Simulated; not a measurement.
# Mn2Mo4O4, PBE +U: a self-consistent calculation at fixed positions

Program: an electronic-structure code (development build), plane waves with its own PAW datasets. The cell is a known structure type with other elements put in, at an estimated volume. It was generated, and needn't be a real material.

## Input

Lengths are in Å, energies in eV and positions fractional. Keys for the starting density, mixing and convergence are left out.

```yaml
crystal:
  lattice:
    - [2.701193, 0.0, 0.0]
    - [1.350596, -4.8564, 0.0]
    - [0.0, 0.0, -7.931162]
  atoms:
    - { symbol: Mn, position: [0.1219, 0.7562, 0.0] }
    - { symbol: Mn, position: [0.8781, 0.2438, 0.5] }
    - { symbol: Mo, position: [0.3944, 0.2112, 0.1526] }
    - { symbol: Mo, position: [0.6056, 0.7888, 0.6526] }
    - { symbol: Mo, position: [0.1479, 0.7042, 0.3306] }
    - { symbol: Mo, position: [0.8521, 0.2958, 0.8306] }
    - { symbol: O, position: [0.4799, 0.0402, 0.4099] }
    - { symbol: O, position: [0.5201, 0.9598, 0.9099] }
    - { symbol: O, position: [0.2795, 0.441, 0.5922] }
    - { symbol: O, position: [0.7205, 0.559, 0.0922] }
kpoints:
  mp_grid: { grid: [7, 4, 3], shift: [0.0, 0.0, 0.5] }
magnetization:
  spin_polarized: true
scf:
  occupations: { method: gaussian, width: 0.0591 }
hamiltonian:
  pseudopotentials: { kind: paw }
  xc: pbe
  hubbard:
    projectors: all-electron-ortho-atomic
    sites:
      - { species: Mn, l: d, u_eff: 1.16 }
      - { species: Mo, l: d, u_eff: 2.99 }
      - { species: O, l: p, u_eff: 0.0 }
    v: [{ species: [Mn, O], l: [d, p], v: 1.28, r_cut: 2.172 }]
basis:
  ecutwfc: 420
```

## Result

- Free energy: -29868.5753 eV per cell, -2986.8575 eV per atom (its zero depends on the PAW datasets)
- Energy extrapolated to zero smearing: -29868.5712 eV per cell
- Valence electrons: 110
- k-points at the start of the run: 30
- Spin: collinear
- Total spin moment of the cell: about 3.7 μB

Electrons near each atom are the smooth valence density's integral over a sphere (radii in Å: Mn 1.40, Mo 1.40, O 0.95). The spheres may overlap, only waves up to 11 Å⁻¹ are summed, and the values aren't ionic charges. The spin moments are the program's own, from other spheres that don't overlap.

| Atom | Electrons | Spin moment, μB |
|---|---|---|
| Mn 1 | 16.48 | 1.83 |
| Mn 2 | 16.48 | 1.83 |
| Mo 3 | 12.91 | -1.41 |
| Mo 4 | 12.91 | -1.41 |
| Mo 5 | 12.90 | 1.15 |
| Mo 6 | 12.90 | 1.15 |
| O 7 | 5.90 | 0.07 |
| O 8 | 5.90 | 0.07 |
| O 9 | 5.87 | 0.06 |
| O 10 | 5.87 | 0.06 |

Long-wave Fourier components of the smooth valence density, as its integral over the cell times exp(-iG·r), in electrons:

| h k l | d, Å | Re | Im |
|---|---|---|---|
| 0 1 0 | 4.856 | 0.43 | 0.00 |
| 0 1 1 | 4.142 | 1.54 | 8.93 |
| 0 1 -1 | 4.142 | -1.54 | 8.93 |
| 0 0 2 | 3.966 | 15.0 | -1.95 |
| 0 1 2 | 3.072 | 2.24 | 7.49 |
| 0 1 -2 | 3.072 | 2.24 | -7.49 |
| 1 1 0 | 2.602 | 2.11 | 0.00 |
| 1 0 0 | 2.602 | 2.12 | 0.00 |
| 1 0 1 | 2.473 | -11.2 | -5.23 |
| 1 0 -1 | 2.473 | 11.2 | -5.23 |
| 1 1 1 | 2.473 | 11.2 | 5.23 |
| 1 1 -1 | 2.473 | -11.2 | 5.23 |
| 0 2 0 | 2.428 | -26.8 | 0.00 |
| 0 1 3 | 2.322 | -2.60 | 37.8 |

This state isn't known to be the ground state.
